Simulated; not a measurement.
# Se2PrMg2, r2SCAN: a self-consistent calculation at fixed positions

Program: an electronic-structure code (development build), plane waves with its own PAW datasets. The cell is a known structure type with other elements put in, then strained and with its atoms displaced. It was generated, and needn't be a real material.

## Input

Lengths are in Å, energies in eV and positions fractional. Keys for the starting density, mixing and convergence are left out.

```yaml
crystal:
  lattice:
    - [0.0467, 4.436203, 0.017607]
    - [4.41659, 0.0467, -0.058861]
    - [2.298391, 2.221485, -5.001347]
  atoms:
    - { symbol: Se, position: [0.344919, 0.3465, 0.188595] }
    - { symbol: Se, position: [0.613775, 0.66215, 0.758024] }
    - { symbol: Pr, position: [0.966344, 0.982866, 0.966093] }
    - { symbol: Mg, position: [0.792533, 0.267488, 0.493692] }
    - { symbol: Mg, position: [0.273426, 0.813258, 0.47404] }
kpoints:
  mp_grid: { grid: [5, 5, 4], shift: [0.5, 0.0, 0.0] }
magnetization:
  spin_polarized: false
scf:
  occupations: { method: fermi_dirac }
  lower_state_search: standard
hamiltonian:
  pseudopotentials: { kind: paw }
  xc: r2scan
basis:
  ecutwfc: 500
```

## Result

- Free energy: -21755.8081 eV per cell, -4351.1616 eV per atom (its zero depends on the PAW datasets)
- Energy extrapolated to zero smearing: -21755.6163 eV per cell
- Valence electrons: 65
- k-points at the start of the run: 51
- Spin: not polarised

Electrons near each atom are the smooth valence density's integral over a sphere (radii in Å: Se 1.40, Pr 1.40, Mg 1.40). The spheres may overlap, only waves up to 11 Å⁻¹ are summed, and the values aren't ionic charges.

| Atom | Electrons |
|---|---|
| Se 1 | 15.53 |
| Se 2 | 15.50 |
| Pr 3 | 10.55 |
| Mg 4 | 9.33 |
| Mg 5 | 9.40 |

Long-wave Fourier components of the smooth valence density, as its integral over the cell times exp(-iG·r), in electrons:

| h k l | d, Å | Re | Im |
|---|---|---|---|
| 0 0 1 | 4.979 | -2.20 | 1.21 |
| 0 1 1 | 4.077 | -17.4 | -0.59 |
| 1 0 0 | 4.064 | -8.03 | -0.72 |
| 1 0 1 | 4.039 | -16.0 | -3.00 |
| 0 1 0 | 3.996 | -3.79 | 0.64 |
| 1 1 1 | 3.163 | 10.8 | 13.6 |
| 1 -1 0 | 3.096 | 13.6 | 3.42 |
| 0 1 2 | 2.688 | 7.09 | 3.29 |
| 1 1 2 | 2.686 | 28.2 | 5.21 |
| 1 0 -1 | 2.668 | 16.5 | -0.47 |
| 1 -1 -1 | 2.659 | 24.9 | -1.31 |
| 1 1 0 | 2.654 | 11.0 | -5.03 |
| 1 0 2 | 2.647 | 11.2 | 5.30 |
| 0 1 -1 | 2.620 | 15.6 | -2.22 |

This state isn't known to be the ground state.
